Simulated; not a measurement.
# Eu4Pd4Ge4, PBE: a self-consistent calculation at fixed positions

Program: an electronic-structure code (development build), plane waves with its own PAW datasets. The cell is strained, with displaced atoms. It was generated, and needn't be a real material.

## Input

Lengths are in Å, energies in eV and positions fractional. Keys for the starting density, mixing and convergence are left out.

```yaml
crystal:
  lattice:
    - [6.265992, -0.070255, 0.055636]
    - [-0.069743, 6.371197, 0.215333]
    - [-2.44177, 0.274322, 7.008542]
  atoms:
    - { symbol: Eu, position: [0.315379, 0.131006, 0.115344] }
    - { symbol: Eu, position: [0.184066, 0.633271, 0.37945] }
    - { symbol: Eu, position: [0.695716, 0.867465, 0.889435] }
    - { symbol: Eu, position: [0.810076, 0.36673, 0.598302] }
    - { symbol: Pd, position: [0.915424, 0.100951, 0.320086] }
    - { symbol: Pd, position: [0.567827, 0.60371, 0.18103] }
    - { symbol: Pd, position: [0.072171, 0.891861, 0.688143] }
    - { symbol: Pd, position: [0.437629, 0.390798, 0.816818] }
    - { symbol: Ge, position: [0.324245, 0.125996, 0.555362] }
    - { symbol: Ge, position: [0.173491, 0.62989, 0.937262] }
    - { symbol: Ge, position: [0.673475, 0.869391, 0.448553] }
    - { symbol: Ge, position: [0.821897, 0.369082, 0.048659] }
kpoints:
  mp_grid: { grid: [3, 3, 3], shift: [0.5, 0.5, 0.5] }
magnetization:
  spin_polarized: false
scf:
  occupations: { method: fermi_dirac }
  lower_state_search: "off"
hamiltonian:
  pseudopotentials: { kind: paw }
  xc: pbe
basis:
  ecutwfc: 420
```

## Result

- Free energy: -80119.7895 eV per cell, -6676.6491 eV per atom (its zero depends on the PAW datasets)
- Energy extrapolated to zero smearing: -80118.0000 eV per cell
- Valence electrons: 196
- k-points at the start of the run: 14
- Spin: not polarised

Electrons near each atom are the smooth valence density's integral over a sphere (radii in Å: Eu 1.40, Pd 1.40, Ge 1.40). The spheres may overlap, only waves up to 11 Å⁻¹ are summed, and the values aren't ionic charges.

| Atom | Electrons |
|---|---|
| Eu 1 | 14.69 |
| Eu 2 | 14.66 |
| Eu 3 | 14.70 |
| Eu 4 | 14.67 |
| Pd 5 | 17.39 |
| Pd 6 | 17.32 |
| Pd 7 | 17.42 |
| Pd 8 | 17.34 |
| Ge 9 | 12.95 |
| Ge 10 | 13.04 |
| Ge 11 | 12.99 |
| Ge 12 | 13.00 |

Long-wave Fourier components of the smooth valence density, as its integral over the cell times exp(-iG·r), in electrons:

| h k l | d, Å | Re | Im |
|---|---|---|---|
| 0 0 1 | 7.018 | -0.15 | -0.14 |
| 0 1 0 | 6.359 | 0.68 | 0.43 |
| 1 0 0 | 5.936 | -0.84 | 2.26 |
| 1 0 -1 | 5.478 | -24.7 | -1.66 |
| 0 1 1 | 4.883 | -23.7 | 1.05 |
| 0 1 -1 | 4.558 | -22.6 | 0.30 |
| 1 1 0 | 4.342 | 15.6 | 2.32 |
| 1 -1 0 | 4.336 | 12.7 | -1.94 |
| 1 -1 -1 | 4.263 | -21.2 | -2.10 |
| 1 1 -1 | 4.046 | 20.8 | 0.73 |
| 1 0 1 | 3.951 | -7.64 | 0.10 |
| 1 0 -2 | 3.561 | 1.65 | 1.78 |
| 0 0 2 | 3.509 | 5.13 | 2.20 |
| 1 1 1 | 3.417 | -23.7 | 0.98 |

This state isn't known to be the ground state.
